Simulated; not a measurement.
# ReBr6RbK, PBE: a self-consistent calculation at fixed positions

Program: an electronic-structure code (development build), plane waves with its own PAW datasets. The cell is a crystal's, with a point defect. It was generated, and needn't be a real material.

## Input

Lengths are in Å, energies in eV and positions fractional. Keys for the starting density, mixing and convergence are left out.

```yaml
crystal:
  lattice:
    - [0.073342, 5.346475, 5.31909]
    - [5.180438, 0.185268, 5.207164]
    - [5.281836, 5.335947, 0.08387]
  atoms:
    - { symbol: Re, position: [0.938969, 0.050273, 0.966459] }
    - { symbol: Br, position: [0.710354, 0.253963, 0.252277] }
    - { symbol: Br, position: [0.22318, 0.761821, 0.263101] }
    - { symbol: Br, position: [0.199912, 0.799497, 0.759367] }
    - { symbol: Br, position: [0.762251, 0.241847, 0.733763] }
    - { symbol: Br, position: [0.275737, 0.216301, 0.749197] }
    - { symbol: Br, position: [0.710824, 0.798377, 0.263968] }
    - { symbol: Rb, position: [0.317208, 0.256999, 0.194347] }
    - { symbol: K, position: [0.798723, 0.755234, 0.717337] }
kpoints:
  mp_grid: { grid: [3, 3, 3], shift: [0.5, 0.0, 0.5] }
magnetization:
  spin_polarized: false
scf:
  occupations: { method: fermi_dirac }
  lower_state_search: "off"
hamiltonian:
  pseudopotentials: { kind: paw }
  xc: pbe
total_charge: 2
basis:
  ecutwfc: 420
```

## Result

- Free energy: -32386.7089 eV per cell, -3598.5232 eV per atom (its zero depends on the PAW datasets)
- Energy extrapolated to zero smearing: -32386.5889 eV per cell
- Valence electrons: 73
- k-points at the start of the run: 14
- Spin: not polarised

Electrons near each atom are the smooth valence density's integral over a sphere (radii in Å: Re 1.40, Br 1.40, Rb 1.40, K 1.40). The spheres may overlap, only waves up to 11 Å⁻¹ are summed, and the values aren't ionic charges.

| Atom | Electrons |
|---|---|
| Re 1 | 13.47 |
| Br 2 | 5.94 |
| Br 3 | 5.87 |
| Br 4 | 6.04 |
| Br 5 | 6.25 |
| Br 6 | 5.88 |
| Br 7 | 5.96 |
| Rb 8 | 7.44 |
| K 9 | 7.77 |

Long-wave Fourier components of the smooth valence density, as its integral over the cell times exp(-iG·r), in electrons:

| h k l | d, Å | Re | Im |
|---|---|---|---|
| 1 1 1 | 6.159 | 14.2 | 2.93 |
| 1 0 0 | 6.045 | 10.4 | 5.11 |
| 0 0 1 | 6.030 | 11.9 | 2.97 |
| 0 1 0 | 5.876 | 16.8 | -3.71 |
| 1 0 1 | 5.244 | 6.09 | 9.87 |
| 1 1 0 | 5.218 | 9.25 | 7.75 |
| 0 1 1 | 5.192 | 8.45 | -3.28 |
| 2 1 1 | 3.770 | 9.24 | 2.88 |
| 1 1 2 | 3.753 | 11.9 | 5.01 |
| 1 0 -1 | 3.692 | 11.1 | -7.61 |
| 1 2 1 | 3.669 | 13.7 | -0.58 |
| 0 1 -1 | 3.631 | 11.1 | -9.04 |
| 1 -1 0 | 3.629 | 10.3 | -0.36 |
| 2 1 2 | 3.219 | 6.21 | 7.79 |

This state isn't known to be the ground state.
